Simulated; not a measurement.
# Li4C4N4, r2SCAN: a self-consistent calculation at fixed positions

Program: an electronic-structure code (development build), plane waves with its own PAW datasets. The cell matches entry 9008984 of the Crystallography Open Database, at 0.979 times its volume per atom.

## Input

Lengths are in Å, energies in eV and positions fractional. Keys for the starting density, mixing and convergence are left out.

```yaml
crystal:
  lattice:
    - [6.474565, 0.0, 0.0]
    - [0.0, 8.669164, 0.0]
    - [0.0, 0.0, 3.704007]
  atoms:
    - { symbol: Li, position: [0.471, 0.374, 0.25] }
    - { symbol: Li, position: [0.529, 0.626, 0.75] }
    - { symbol: Li, position: [0.971, 0.126, 0.75] }
    - { symbol: Li, position: [0.029, 0.874, 0.25] }
    - { symbol: C, position: [0.261, 0.19, 0.25] }
    - { symbol: C, position: [0.739, 0.81, 0.75] }
    - { symbol: C, position: [0.761, 0.31, 0.75] }
    - { symbol: C, position: [0.239, 0.69, 0.25] }
    - { symbol: "N", position: [0.142, 0.094, 0.25] }
    - { symbol: "N", position: [0.858, 0.906, 0.75] }
    - { symbol: "N", position: [0.642, 0.406, 0.75] }
    - { symbol: "N", position: [0.358, 0.594, 0.25] }
kpoints:
  mp_grid: { grid: [3, 2, 5], shift: [0.5, 0.0, 0.5] }
magnetization:
  spin_polarized: false
scf:
  occupations: { method: methfessel_paxton, width: 0.0198 }
  lower_state_search: "off"
hamiltonian:
  pseudopotentials: { kind: paw }
  xc: r2scan
basis:
  ecutwfc: 500
```

## Result

- Free energy: -3370.1434 eV per cell, -280.8453 eV per atom (its zero depends on the PAW datasets)
- Energy extrapolated to zero smearing: -3370.1434 eV per cell
- Valence electrons: 48
- k-points at the start of the run: 12
- Spin: not polarised

Electrons near each atom are the smooth valence density's integral over a sphere (radii in Å: Li 1.40, C 1.06, N 1.02). The spheres may overlap, only waves up to 11 Å⁻¹ are summed, and the values aren't ionic charges.

| Atom | Electrons |
|---|---|
| Li 1 | 3.04 |
| Li 2 | 3.04 |
| Li 3 | 3.04 |
| Li 4 | 3.04 |
| C 5 | 4.65 |
| C 6 | 4.65 |
| C 7 | 4.65 |
| C 8 | 4.65 |
| N 9 | 5.46 |
| N 10 | 5.46 |
| N 11 | 5.46 |
| N 12 | 5.46 |

Long-wave Fourier components of the smooth valence density, as its integral over the cell times exp(-iG·r), in electrons:

| h k l | d, Å | Re | Im |
|---|---|---|---|
| 1 1 0 | 5.188 | 15.4 | 0.00 |
| 1 -1 0 | 5.188 | 15.4 | 0.00 |
| 0 2 0 | 4.335 | -2.67 | 0.00 |
| 1 2 0 | 3.602 | -16.8 | 0.00 |
| 1 -2 0 | 3.602 | 16.8 | 0.00 |
| 2 0 0 | 3.237 | -5.40 | 0.00 |
| 1 0 1 | 3.215 | -22.6 | 0.00 |
| 1 0 -1 | 3.215 | 22.6 | 0.00 |
| 2 1 0 | 3.033 | -3.98 | 0.00 |
| 2 -1 0 | 3.033 | 3.98 | 0.00 |
| 1 1 1 | 3.014 | 1.14 | 0.00 |
| 1 1 -1 | 3.014 | -1.14 | 0.00 |
| 1 -1 1 | 3.014 | -1.14 | 0.00 |
| 1 -1 -1 | 3.014 | 1.14 | 0.00 |

This state isn't known to be the ground state.
